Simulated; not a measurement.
# Rb4O4H4F4, LDA: a self-consistent calculation at fixed positions

Program: an electronic-structure code (development build), plane waves with its own PAW datasets. The cell is a known structure type with other elements put in, at an estimated volume, with no exact symmetry. It was generated, and needn't be a real material.

## Input

Lengths are in Å, energies in eV and positions fractional. Keys for the starting density, mixing and convergence are left out.

```yaml
crystal:
  lattice:
    - [12.08999324, -0.07180555, 0.62325292]
    - [-0.02185137, 3.89440136, 0.11915857]
    - [0.28740427, 0.18056652, 5.94699588]
  atoms:
    - { symbol: Rb, position: [0.139572, 0.742348, 0.530744] }
    - { symbol: Rb, position: [0.359023, 0.247351, 0.028284] }
    - { symbol: Rb, position: [0.63697, 0.742344, 0.977729] }
    - { symbol: Rb, position: [0.859558, 0.249647, 0.469877] }
    - { symbol: O, position: [0.446616, 0.756513, 0.782492] }
    - { symbol: O, position: [0.050886, 0.252674, 0.290434] }
    - { symbol: O, position: [0.951061, 0.745857, 0.711462] }
    - { symbol: O, position: [0.552403, 0.250738, 0.20479] }
    - { symbol: H, position: [0.940821, 0.749959, 0.895914] }
    - { symbol: H, position: [0.562815, 0.249358, 0.409239] }
    - { symbol: H, position: [0.442088, 0.740949, 0.592705] }
    - { symbol: H, position: [0.061745, 0.25034, 0.100503] }
    - { symbol: F, position: [0.204298, 0.25286, 0.774341] }
    - { symbol: F, position: [0.295381, 0.751302, 0.283144] }
    - { symbol: F, position: [0.701978, 0.242941, 0.733643] }
    - { symbol: F, position: [0.797851, 0.744431, 0.221134] }
kpoints:
  mp_grid: { grid: [2, 5, 3], shift: [0.0, 0.0, 0.5] }
magnetization:
  spin_polarized: false
scf:
  occupations: { method: fermi_dirac }
  lower_state_search: "off"
hamiltonian:
  pseudopotentials: { kind: paw }
  xc: lda
basis:
  ecutwfc: 420
```

## Result

- Free energy: -18134.9414 eV per cell, -1133.4338 eV per atom (its zero depends on the PAW datasets)
- Energy extrapolated to zero smearing: -18134.5623 eV per cell
- Valence electrons: 92
- k-points at the start of the run: 16
- Spin: not polarised

Electrons near each atom are the smooth valence density's integral over a sphere (radii in Å: Rb 1.40, O 0.95, H 0.66, F 0.96). The spheres may overlap, only waves up to 11 Å⁻¹ are summed, and the values aren't ionic charges.

| Atom | Electrons |
|---|---|
| Rb 1 | 7.56 |
| Rb 2 | 7.53 |
| Rb 3 | 7.55 |
| Rb 4 | 7.54 |
| O 5 | 5.47 |
| O 6 | 5.48 |
| O 7 | 5.51 |
| O 8 | 5.42 |
| H 9 | 0.76 |
| H 10 | 0.57 |
| H 11 | 0.69 |
| H 12 | 0.71 |
| F 13 | 6.57 |
| F 14 | 6.59 |
| F 15 | 6.59 |
| F 16 | 6.57 |

Long-wave Fourier components of the smooth valence density, as its integral over the cell times exp(-iG·r), in electrons:

| h k l | d, Å | Re | Im |
|---|---|---|---|
| 1 0 0 | 12.045 | 0.00 | -0.26 |
| 2 0 0 | 6.022 | -7.36 | -0.19 |
| 0 0 1 | 5.916 | 0.15 | 0.07 |
| 1 0 1 | 5.534 | -18.6 | 0.77 |
| 1 0 -1 | 5.111 | -19.0 | 0.99 |
| 2 0 1 | 4.449 | 4.57 | -0.29 |
| 2 0 -1 | 4.024 | -4.65 | -0.64 |
| 3 0 0 | 4.015 | 0.37 | 0.55 |
| 0 1 0 | 3.889 | -0.48 | -0.02 |
| 1 -1 0 | 3.718 | -0.75 | -0.13 |
| 1 1 0 | 3.683 | -0.39 | 0.09 |
| 3 0 1 | 3.489 | 12.4 | 0.59 |
| 0 1 1 | 3.346 | 0.12 | -0.35 |
| 2 -1 0 | 3.291 | 6.94 | 0.09 |

This state isn't known to be the ground state.
